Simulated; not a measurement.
# Na2N3As2, a composed functional: a self-consistent calculation at fixed positions

Program: an electronic-structure code (development build), plane waves with its own PAW datasets. The cell is a crystal's, with a point defect. It was generated, and needn't be a real material.

## Input

Lengths are in Å, energies in eV and positions fractional. Keys for the starting density, mixing and convergence are left out.

```yaml
crystal:
  lattice:
    - [-2.571929, 2.550485, 3.52498]
    - [2.595103, -2.602442, 3.578528]
    - [2.612136, 2.642649, -3.562011]
  atoms:
    - { symbol: Na, position: [0.512778, 0.488495, 0.991056] }
    - { symbol: Na, position: [0.245546, 0.739544, 0.481141] }
    - { symbol: "N", position: [0.392157, 0.237323, 0.373357] }
    - { symbol: "N", position: [0.756449, 0.124569, 0.110472] }
    - { symbol: "N", position: [0.022157, 0.632997, 0.889176] }
    - { symbol: As, position: [0.99301, 0.984881, 0.00063] }
    - { symbol: As, position: [0.745066, 0.252125, 0.497486] }
kpoints:
  mp_grid: { grid: [4, 4, 5], shift: [0.0, 0.5, 0.0] }
magnetization:
  spin_polarized: false
scf:
  occupations: { method: fermi_dirac }
  lower_state_search: "off"
hamiltonian:
  pseudopotentials: { kind: paw }
  xc: { exchange: r2scan, correlation: pbe }
basis:
  ecutwfc: 500
```

## Result

- Free energy: -13857.5193 eV per cell, -1979.6456 eV per atom (its zero depends on the PAW datasets)
- Energy extrapolated to zero smearing: -13857.4968 eV per cell
- Valence electrons: 63
- k-points at the start of the run: 40
- Spin: not polarised

Electrons near each atom are the smooth valence density's integral over a sphere (radii in Å: Na 1.40, N 1.02, As 1.40). The spheres may overlap, only waves up to 11 Å⁻¹ are summed, and the values aren't ionic charges.

| Atom | Electrons |
|---|---|
| Na 1 | 8.33 |
| Na 2 | 8.31 |
| N 3 | 5.51 |
| N 4 | 5.39 |
| N 5 | 5.35 |
| As 6 | 16.31 |
| As 7 | 16.03 |

Long-wave Fourier components of the smooth valence density, as its integral over the cell times exp(-iG·r), in electrons:

| h k l | d, Å | Re | Im |
|---|---|---|---|
| 0 1 -1 | 4.221 | 11.0 | 12.4 |
| 0 1 0 | 4.213 | 4.31 | -7.98 |
| 1 0 -1 | 4.186 | 9.79 | -3.20 |
| 1 0 0 | 4.163 | 5.30 | 6.45 |
| 0 0 1 | 3.705 | 3.41 | -3.29 |
| 1 -1 0 | 3.648 | -3.60 | -4.52 |
| 1 1 -1 | 3.551 | 0.62 | 4.88 |
| 1 -1 -1 | 2.603 | 24.6 | 0.74 |
| 1 -1 1 | 2.596 | 26.4 | 0.56 |
| 1 1 -2 | 2.571 | 32.7 | 6.40 |
| 0 2 -1 | 2.564 | 32.1 | -4.37 |
| 1 1 0 | 2.557 | 28.6 | 9.04 |
| 2 0 -1 | 2.526 | 26.5 | -6.60 |
| 0 1 -2 | 2.227 | 3.85 | 1.93 |

This state isn't known to be the ground state.
